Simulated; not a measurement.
# Te4Au2Cl2, PBEsol: a self-consistent calculation at fixed positions

Program: an electronic-structure code (development build), plane waves with its own PAW datasets. The cell is strained, with displaced atoms. It was generated, and needn't be a real material.

## Input

Lengths are in Å, energies in eV and positions fractional. Keys for the starting density, mixing and convergence are left out.

```yaml
crystal:
  lattice:
    - [4.074275, 0.030056, -0.032522]
    - [1.992775, -5.949741, -0.007977]
    - [0.070974, 0.012249, -8.803392]
  atoms:
    - { symbol: Te, position: [0.587993, 0.747354, 0.950364] }
    - { symbol: Te, position: [0.429561, 0.249114, 0.442438] }
    - { symbol: Te, position: [0.383165, 0.202685, 0.060846] }
    - { symbol: Te, position: [0.616793, 0.814682, 0.537014] }
    - { symbol: Au, position: [0.022261, 0.803072, 0.739677] }
    - { symbol: Au, position: [0.960207, 0.142846, 0.233778] }
    - { symbol: Cl, position: [0.890274, 0.345211, 0.784651] }
    - { symbol: Cl, position: [0.176117, 0.697845, 0.2339] }
kpoints:
  mp_grid: { grid: [5, 3, 2], shift: [0.5, 0.5, 0.5] }
magnetization:
  spin_polarized: false
scf:
  occupations: { method: fermi_dirac }
  lower_state_search: "off"
hamiltonian:
  pseudopotentials: { kind: paw }
  xc: pbesol
basis:
  ecutwfc: 420
```

## Result

- Free energy: -55742.6017 eV per cell, -6967.8252 eV per atom (its zero depends on the PAW datasets)
- Energy extrapolated to zero smearing: -55742.5785 eV per cell
- Valence electrons: 116
- k-points at the start of the run: 15
- Spin: not polarised

Electrons near each atom are the smooth valence density's integral over a sphere (radii in Å: Te 1.40, Au 1.40, Cl 1.28). The spheres may overlap, only waves up to 11 Å⁻¹ are summed, and the values aren't ionic charges.

| Atom | Electrons |
|---|---|
| Te 1 | 13.97 |
| Te 2 | 14.01 |
| Te 3 | 14.15 |
| Te 4 | 14.12 |
| Au 5 | 17.92 |
| Au 6 | 18.02 |
| Cl 7 | 6.12 |
| Cl 8 | 6.15 |

Long-wave Fourier components of the smooth valence density, as its integral over the cell times exp(-iG·r), in electrons:

| h k l | d, Å | Re | Im |
|---|---|---|---|
| 0 0 1 | 8.803 | 2.30 | -2.85 |
| 0 1 0 | 5.964 | 19.7 | 2.89 |
| 0 1 -1 | 4.944 | 31.1 | 4.79 |
| 0 1 1 | 4.932 | -34.8 | -7.47 |
| 0 0 2 | 4.401 | -0.94 | -2.59 |
| 1 0 0 | 3.873 | -3.20 | 1.45 |
| 1 1 0 | 3.838 | -9.17 | 4.22 |
| 1 0 1 | 3.566 | -6.83 | 0.08 |
| 0 1 -2 | 3.546 | -2.93 | 6.11 |
| 0 1 2 | 3.537 | -2.89 | -8.03 |
| 1 1 1 | 3.536 | -2.27 | -16.3 |
| 1 0 -1 | 3.524 | 10.9 | -6.62 |
| 1 1 -1 | 3.500 | 4.60 | -4.43 |
| 0 2 0 | 2.982 | -48.5 | -1.88 |

This state isn't known to be the ground state.
